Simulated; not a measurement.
# Sr2CoTaO6, r2SCAN: a self-consistent calculation at fixed positions

Program: an electronic-structure code (development build), plane waves with its own PAW datasets. The cell is a known structure type with other elements put in, at an estimated volume. It was generated, and needn't be a real material.

## Input

Lengths are in Å, energies in eV and positions fractional. Keys for the starting density, mixing and convergence are left out.

```yaml
crystal:
  lattice:
    - [0.0, 5.43490021, 0.0]
    - [5.43490021, 0.0, 0.0]
    - [2.7174501, 2.7174501, -3.84797439]
  atoms:
    - { symbol: Sr, position: [0.75, 0.25, 0.5] }
    - { symbol: Sr, position: [0.25, 0.75, 0.5] }
    - { symbol: Co, position: [0.0, 0.0, 0.0] }
    - { symbol: Ta, position: [0.5, 0.5, 0.0] }
    - { symbol: O, position: [0.2499, 0.2499, 0.5002] }
    - { symbol: O, position: [0.7501, 0.7501, 0.4998] }
    - { symbol: O, position: [0.2327, 0.2671, 0.0] }
    - { symbol: O, position: [0.2671, 0.7673, 0.0] }
    - { symbol: O, position: [0.7673, 0.7329, 0.0] }
    - { symbol: O, position: [0.7329, 0.2327, 0.0] }
kpoints:
  mp_grid: { grid: [4, 4, 5], shift: [0.0, 0.0, 0.0] }
magnetization:
  spin_polarized: false
scf:
  occupations: { method: gaussian, width: 0.1852 }
  lower_state_search: "off"
hamiltonian:
  pseudopotentials: { kind: paw }
  xc: r2scan
basis:
  ecutwfc: 500
```

## Result

- Free energy: -25610.0896 eV per cell, -2561.0090 eV per atom (its zero depends on the PAW datasets)
- Energy extrapolated to zero smearing: -25610.0896 eV per cell
- Valence electrons: 86
- k-points at the start of the run: 42
- Spin: not polarised

Electrons near each atom are the smooth valence density's integral over a sphere (radii in Å: Sr 1.40, Co 1.39, Ta 1.40, O 0.95). The spheres may overlap, only waves up to 11 Å⁻¹ are summed, and the values aren't ionic charges.

| Atom | Electrons |
|---|---|
| Sr 1 | 8.06 |
| Sr 2 | 8.06 |
| Co 3 | 17.72 |
| Ta 4 | 12.47 |
| O 5 | 5.83 |
| O 6 | 5.83 |
| O 7 | 5.83 |
| O 8 | 5.83 |
| O 9 | 5.83 |
| O 10 | 5.83 |

Long-wave Fourier components of the smooth valence density, as its integral over the cell times exp(-iG·r), in electrons:

| h k l | d, Å | Re | Im |
|---|---|---|---|
| 0 1 0 | 4.439 | 5.40 | 0.00 |
| 0 1 1 | 4.439 | 5.40 | 0.00 |
| 1 0 0 | 4.439 | 5.40 | 0.00 |
| 1 0 1 | 4.439 | 5.40 | 0.00 |
| 0 0 1 | 3.848 | 20.2 | 0.00 |
| 1 1 1 | 3.843 | 19.9 | 0.00 |
| 1 -1 0 | 3.843 | 19.9 | 0.00 |
| 1 1 0 | 2.719 | 17.0 | 0.00 |
| 1 1 2 | 2.719 | 17.0 | 0.00 |
| 1 -1 1 | 2.719 | 17.0 | 0.00 |
| 1 -1 -1 | 2.719 | 17.0 | 0.00 |
| 0 2 1 | 2.717 | 17.6 | 0.00 |
| 2 0 1 | 2.717 | 17.6 | 0.00 |
| 0 1 -1 | 2.320 | 6.14 | 0.00 |

This state isn't known to be the ground state.
